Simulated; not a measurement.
# Hg2Ce2Cs2Se6, a composed functional: a self-consistent calculation at fixed positions

Program: an electronic-structure code (development build), plane waves with its own PAW datasets. The cell is a slab in vacuum. It was generated, and needn't be a real material.

## Input

Lengths are in Å, energies in eV and positions fractional. Keys for the starting density, mixing and convergence are left out.

```yaml
crystal:
  lattice:
    - [12.066317, 0.0, 0.0]
    - [-0.855642, -8.099199, 0.0]
    - [0.0, 0.0, 15.95682]
  atoms:
    - { symbol: Hg, position: [0.672082, 0.161369, 0.149476] }
    - { symbol: Hg, position: [0.228886, 0.949203, 0.054902] }
    - { symbol: Ce, position: [0.960123, 0.049294, 0.097368] }
    - { symbol: Ce, position: [0.389052, 0.099263, 0.221732] }
    - { symbol: Cs, position: [0.643441, 0.623839, 0.22575] }
    - { symbol: Cs, position: [0.137235, 0.593949, 0.229536] }
    - { symbol: Se, position: [0.853211, 0.344241, 0.17688] }
    - { symbol: Se, position: [0.388464, 0.80533, 0.120796] }
    - { symbol: Se, position: [0.045972, 0.753954, 0.023665] }
    - { symbol: Se, position: [0.506963, 0.294981, 0.081793] }
    - { symbol: Se, position: [0.720673, 0.902766, 0.056084] }
    - { symbol: Se, position: [0.176003, 0.209282, 0.145011] }
kpoints:
  mp_grid: { grid: [2, 3, 1], shift: [0.5, 0.0, 0.0] }
magnetization:
  spin_polarized: false
scf:
  occupations: { method: fermi_dirac, width: 0.0321 }
  lower_state_search: "off"
hamiltonian:
  pseudopotentials: { kind: paw }
  xc:
    exchange: { pbe: { weight: 1.0, kappa: 1.165, mu: 0.1922 } }
    correlation: lyp
basis:
  ecutwfc: 420
```

## Result

- Free energy: -84658.2540 eV per cell, -7054.8545 eV per atom (its zero depends on the PAW datasets)
- Energy extrapolated to zero smearing: -84658.1804 eV per cell
- Valence electrons: 178
- k-points at the start of the run: 3
- Spin: not polarised

Electrons near each atom are the smooth valence density's integral over a sphere (radii in Å: Hg 1.40, Ce 1.40, Cs 1.40, Se 1.40). The spheres may overlap, only waves up to 11 Å⁻¹ are summed, and the values aren't ionic charges.

| Atom | Electrons |
|---|---|
| Hg 1 | 18.63 |
| Hg 2 | 18.60 |
| Ce 3 | 9.22 |
| Ce 4 | 9.29 |
| Cs 5 | 6.66 |
| Cs 6 | 6.66 |
| Se 7 | 14.96 |
| Se 8 | 14.94 |
| Se 9 | 14.90 |
| Se 10 | 14.87 |
| Se 11 | 14.87 |
| Se 12 | 15.02 |

Long-wave Fourier components of the smooth valence density, as its integral over the cell times exp(-iG·r), in electrons:

| h k l | d, Å | Re | Im |
|---|---|---|---|
| 0 0 1 | 15.957 | 117 | -110 |
| 1 0 0 | 11.999 | -3.07 | -6.02 |
| 1 0 1 | 9.590 | 2.52 | 2.36 |
| 1 0 -1 | 9.590 | 1.66 | -15.2 |
| 0 1 0 | 8.099 | 42.7 | -13.2 |
| 0 0 2 | 7.978 | 10.1 | -116 |
| 0 1 1 | 7.222 | 15.9 | -16.5 |
| 0 1 -1 | 7.222 | 63.8 | 17.5 |
| 1 -1 0 | 7.066 | -23.1 | -23.6 |
| 1 0 2 | 6.644 | 9.87 | -0.29 |
| 1 0 -2 | 6.644 | 10.2 | -17.9 |
| 1 -1 1 | 6.461 | -15.6 | 0.79 |
| 1 -1 -1 | 6.461 | -3.27 | -40.2 |
| 1 1 0 | 6.408 | 12.7 | -1.06 |

This state isn't known to be the ground state.
